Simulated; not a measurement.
# Cu2Sc2O4, r2SCAN +U: a self-consistent calculation at fixed positions

Program: an electronic-structure code (development build), plane waves with its own PAW datasets. The cell matches entry 4000168 of the Crystallography Open Database, at 0.999 times its volume per atom.

## Input

Lengths are in Å, energies in eV and positions fractional. Keys for the starting density, mixing and convergence are left out.

```yaml
crystal:
  lattice:
    - [3.24608105, 0.0, 0.0]
    - [-1.62304052, 2.81119096, 0.0]
    - [0.0, 0.0, 11.43205927]
  atoms:
    - { symbol: Cu, position: [0.3333, 0.6667, 0.25] }
    - { symbol: Cu, position: [0.6666, 0.3333, 0.75] }
    - { symbol: Sc, position: [0.0, 0.0, 0.0] }
    - { symbol: Sc, position: [0.0, 0.0, 0.5] }
    - { symbol: O, position: [0.3333, 0.6667, 0.09] }
    - { symbol: O, position: [0.6666, 0.3333, 0.59] }
    - { symbol: O, position: [0.3333, 0.6667, 0.41] }
    - { symbol: O, position: [0.6667, 0.3334, 0.91] }
kpoints:
  mp_grid: { grid: [6, 6, 2], shift: [0.0, 0.0, 0.0] }
magnetization:
  spin_polarized: false
scf:
  occupations: { method: fermi_dirac }
hamiltonian:
  pseudopotentials: { kind: paw }
  xc: r2scan
  hubbard:
    projectors: all-electron-ortho-atomic
    sites: [{ species: Cu, l: d, u_eff: 1.86 }]
basis:
  ecutwfc: 500
```

## Result

- Free energy: -19827.7943 eV per cell, -2478.4743 eV per atom (its zero depends on the PAW datasets)
- Energy extrapolated to zero smearing: -19827.7943 eV per cell
- Valence electrons: 84
- k-points at the start of the run: 40
- Spin: not polarised

Electrons near each atom are the smooth valence density's integral over a sphere (radii in Å: Cu 1.40, Sc 1.40, O 0.95). The spheres may overlap, only waves up to 11 Å⁻¹ are summed, and the values aren't ionic charges.

| Atom | Electrons |
|---|---|
| Cu 1 | 19.01 |
| Cu 2 | 19.01 |
| Sc 3 | 9.83 |
| Sc 4 | 9.83 |
| O 5 | 5.80 |
| O 6 | 5.80 |
| O 7 | 5.80 |
| O 8 | 5.80 |

Eigenvalues of the Hubbard occupation matrices (for one spin):

- Cu 1 3d: 0.86 0.99 0.99 1.00 1.00
- Cu 2 3d: 0.86 0.99 0.99 1.00 1.00

Long-wave Fourier components of the smooth valence density, as its integral over the cell times exp(-iG·r), in electrons:

| h k l | d, Å | Re | Im |
|---|---|---|---|
| 0 0 2 | 5.716 | -7.29 | 0.00 |
| 0 0 4 | 2.858 | 29.5 | 0.00 |
| 0 1 0 | 2.811 | -11.0 | 0.00 |
| 1 0 0 | 2.811 | -11.0 | -0.01 |
| 1 -1 0 | 2.811 | -11.0 | -0.01 |
| 0 1 1 | 2.730 | 31.9 | 0.00 |
| 0 1 -1 | 2.730 | -31.9 | 0.00 |
| 1 0 1 | 2.730 | -31.9 | -0.01 |
| 1 0 -1 | 2.730 | 31.9 | 0.01 |
| 1 -1 1 | 2.730 | 31.9 | 0.01 |
| 1 -1 -1 | 2.730 | -31.9 | -0.01 |
| 0 1 2 | 2.523 | 20.6 | 0.00 |
| 0 1 -2 | 2.523 | 20.6 | 0.00 |
| 1 0 2 | 2.523 | 20.6 | 0.01 |

This state isn't known to be the ground state.
